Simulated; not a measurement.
# S8Y4K2Cu2, r2SCAN: a self-consistent calculation at fixed positions

Program: an electronic-structure code (development build), plane waves with its own PAW datasets. The cell matches entry 1533259 of the Crystallography Open Database, at 1.026 times its volume per atom.

## Input

Lengths are in Å, energies in eV and positions fractional. Keys for the starting density, mixing and convergence are left out.

```yaml
crystal:
  lattice:
    - [3.980865, 0.0, 0.0]
    - [1.990433, -6.728897, 0.0]
    - [0.0, 0.0, -13.783525]
  atoms:
    - { symbol: S, position: [0.26425, 0.4715, 0.38935] }
    - { symbol: S, position: [0.73575, 0.5285, 0.88935] }
    - { symbol: S, position: [0.73575, 0.5285, 0.61065] }
    - { symbol: S, position: [0.26425, 0.4715, 0.11065] }
    - { symbol: "Y", position: [0.36578, 0.26844, 0.93685] }
    - { symbol: "Y", position: [0.63422, 0.73156, 0.43685] }
    - { symbol: "Y", position: [0.63422, 0.73156, 0.06315] }
    - { symbol: "Y", position: [0.36578, 0.26844, 0.56315] }
    - { symbol: S, position: [0.0, 0.0, 0.0] }
    - { symbol: S, position: [0.0, 0.0, 0.5] }
    - { symbol: K, position: [0.11015, 0.7797, 0.75] }
    - { symbol: K, position: [0.88985, 0.2203, 0.25] }
    - { symbol: S, position: [0.43252, 0.13496, 0.75] }
    - { symbol: S, position: [0.56748, 0.86504, 0.25] }
    - { symbol: Cu, position: [0.83744, 0.32512, 0.75] }
    - { symbol: Cu, position: [0.16256, 0.67488, 0.25] }
kpoints:
  mp_grid: { grid: [5, 3, 2], shift: [0.5, 0.5, 0.0] }
magnetization:
  spin_polarized: false
scf:
  occupations: { method: methfessel_paxton, width: 0.042 }
  lower_state_search: "off"
hamiltonian:
  pseudopotentials: { kind: paw }
  xc: r2scan
basis:
  ecutwfc: 500
```

## Result

- Free energy: -39063.8059 eV per cell, -2441.4879 eV per atom (its zero depends on the PAW datasets)
- Energy extrapolated to zero smearing: -39063.8059 eV per cell
- Valence electrons: 148
- k-points at the start of the run: 16
- Spin: not polarised

Electrons near each atom are the smooth valence density's integral over a sphere (radii in Å: S 1.32, Y 1.40, K 1.40, Cu 1.40). The spheres may overlap, only waves up to 11 Å⁻¹ are summed, and the values aren't ionic charges.

| Atom | Electrons |
|---|---|
| S 1 | 5.48 |
| S 2 | 5.48 |
| S 3 | 5.48 |
| S 4 | 5.48 |
| Y 5 | 8.78 |
| Y 6 | 8.78 |
| Y 7 | 8.78 |
| Y 8 | 8.78 |
| S 9 | 5.39 |
| S 10 | 5.39 |
| K 11 | 7.85 |
| K 12 | 7.85 |
| S 13 | 5.47 |
| S 14 | 5.47 |
| Cu 15 | 18.68 |
| Cu 16 | 18.68 |

Long-wave Fourier components of the smooth valence density, as its integral over the cell times exp(-iG·r), in electrons:

| h k l | d, Å | Re | Im |
|---|---|---|---|
| 0 0 2 | 6.892 | -22.1 | 0.00 |
| 0 1 0 | 6.729 | -20.8 | 0.00 |
| 0 1 1 | 6.047 | 35.2 | 0.00 |
| 0 1 -1 | 6.047 | -35.2 | 0.00 |
| 0 1 2 | 4.815 | 10.1 | 0.00 |
| 0 1 -2 | 4.815 | 10.1 | 0.00 |
| 1 0 0 | 3.817 | 8.04 | 0.00 |
| 1 1 0 | 3.817 | 8.04 | 0.00 |
| 0 1 3 | 3.794 | -0.30 | 0.00 |
| 0 1 -3 | 3.794 | 0.30 | 0.00 |
| 1 0 1 | 3.679 | -18.2 | 0.00 |
| 1 0 -1 | 3.679 | 18.2 | 0.00 |
| 1 1 1 | 3.679 | 18.2 | 0.00 |
| 1 1 -1 | 3.679 | -18.2 | 0.00 |

This state isn't known to be the ground state.
